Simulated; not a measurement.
# O2Sb4Ba4Zn4, r2SCAN: a self-consistent calculation at fixed positions

Program: an electronic-structure code (development build), plane waves with its own PAW datasets. The cell is a known structure type with other elements put in, at an estimated volume. It was generated, and needn't be a real material.

## Input

Lengths are in Å, energies in eV and positions fractional. Keys for the starting density, mixing and convergence are left out.

```yaml
crystal:
  lattice:
    - [4.677971, 0.0, 0.0]
    - [-2.338986, 4.051242, 0.0]
    - [0.0, 0.0, 19.903724]
  atoms:
    - { symbol: O, position: [0.3333, 0.6667, 0.75] }
    - { symbol: O, position: [0.6666, 0.3333, 0.25] }
    - { symbol: Sb, position: [0.3333, 0.6667, 0.3873] }
    - { symbol: Sb, position: [0.6666, 0.3333, 0.8873] }
    - { symbol: Sb, position: [0.3333, 0.6667, 0.1127] }
    - { symbol: Sb, position: [0.6667, 0.3334, 0.6127] }
    - { symbol: Ba, position: [0.0, 0.0, 0.25] }
    - { symbol: Ba, position: [0.0, 0.0, 0.75] }
    - { symbol: Ba, position: [0.0, 0.0, 0.0] }
    - { symbol: Ba, position: [0.0, 0.0, 0.5] }
    - { symbol: Zn, position: [0.3333, 0.6667, 0.6495] }
    - { symbol: Zn, position: [0.6666, 0.3333, 0.1495] }
    - { symbol: Zn, position: [0.3333, 0.6667, 0.8505] }
    - { symbol: Zn, position: [0.6667, 0.3334, 0.3505] }
kpoints:
  mp_grid: { grid: [5, 5, 1], shift: [0.0, 0.0, 0.5] }
magnetization:
  spin_polarized: false
scf:
  occupations: { method: fermi_dirac }
  lower_state_search: "off"
hamiltonian:
  pseudopotentials: { kind: paw }
  xc: r2scan
basis:
  ecutwfc: 500
```

## Result

- Free energy: -64307.5806 eV per cell, -4593.3986 eV per atom (its zero depends on the PAW datasets)
- Energy extrapolated to zero smearing: -64307.5792 eV per cell
- Valence electrons: 160
- k-points at the start of the run: 13
- Spin: not polarised

Electrons near each atom are the smooth valence density's integral over a sphere (radii in Å: O 0.95, Sb 1.40, Ba 1.40, Zn 1.40). The spheres may overlap, only waves up to 11 Å⁻¹ are summed, and the values aren't ionic charges.

| Atom | Electrons |
|---|---|
| O 1 | 5.68 |
| O 2 | 5.68 |
| Sb 3 | 13.21 |
| Sb 4 | 13.21 |
| Sb 5 | 13.21 |
| Sb 6 | 13.21 |
| Ba 7 | 7.35 |
| Ba 8 | 7.35 |
| Ba 9 | 7.35 |
| Ba 10 | 7.34 |
| Zn 11 | 11.28 |
| Zn 12 | 11.28 |
| Zn 13 | 11.28 |
| Zn 14 | 11.28 |

Long-wave Fourier components of the smooth valence density, as its integral over the cell times exp(-iG·r), in electrons:

| h k l | d, Å | Re | Im |
|---|---|---|---|
| 0 0 2 | 9.952 | -17.1 | 0.00 |
| 0 0 4 | 4.976 | -43.3 | 0.00 |
| 1 -1 0 | 4.051 | -25.8 | -0.01 |
| 0 1 0 | 4.051 | -25.8 | 0.01 |
| 1 0 0 | 4.051 | -25.8 | -0.01 |
| 1 -1 1 | 3.970 | -11.2 | 0.00 |
| 1 -1 -1 | 3.970 | 11.2 | 0.00 |
| 0 1 1 | 3.970 | -11.2 | 0.00 |
| 0 1 -1 | 3.970 | 11.2 | 0.00 |
| 1 0 1 | 3.970 | 11.2 | 0.00 |
| 1 0 -1 | 3.970 | -11.2 | -0.01 |
| 1 -1 2 | 3.752 | 7.39 | 0.00 |
| 1 -1 -2 | 3.752 | 7.39 | 0.00 |
| 0 1 2 | 3.752 | 7.39 | 0.00 |

This state isn't known to be the ground state.
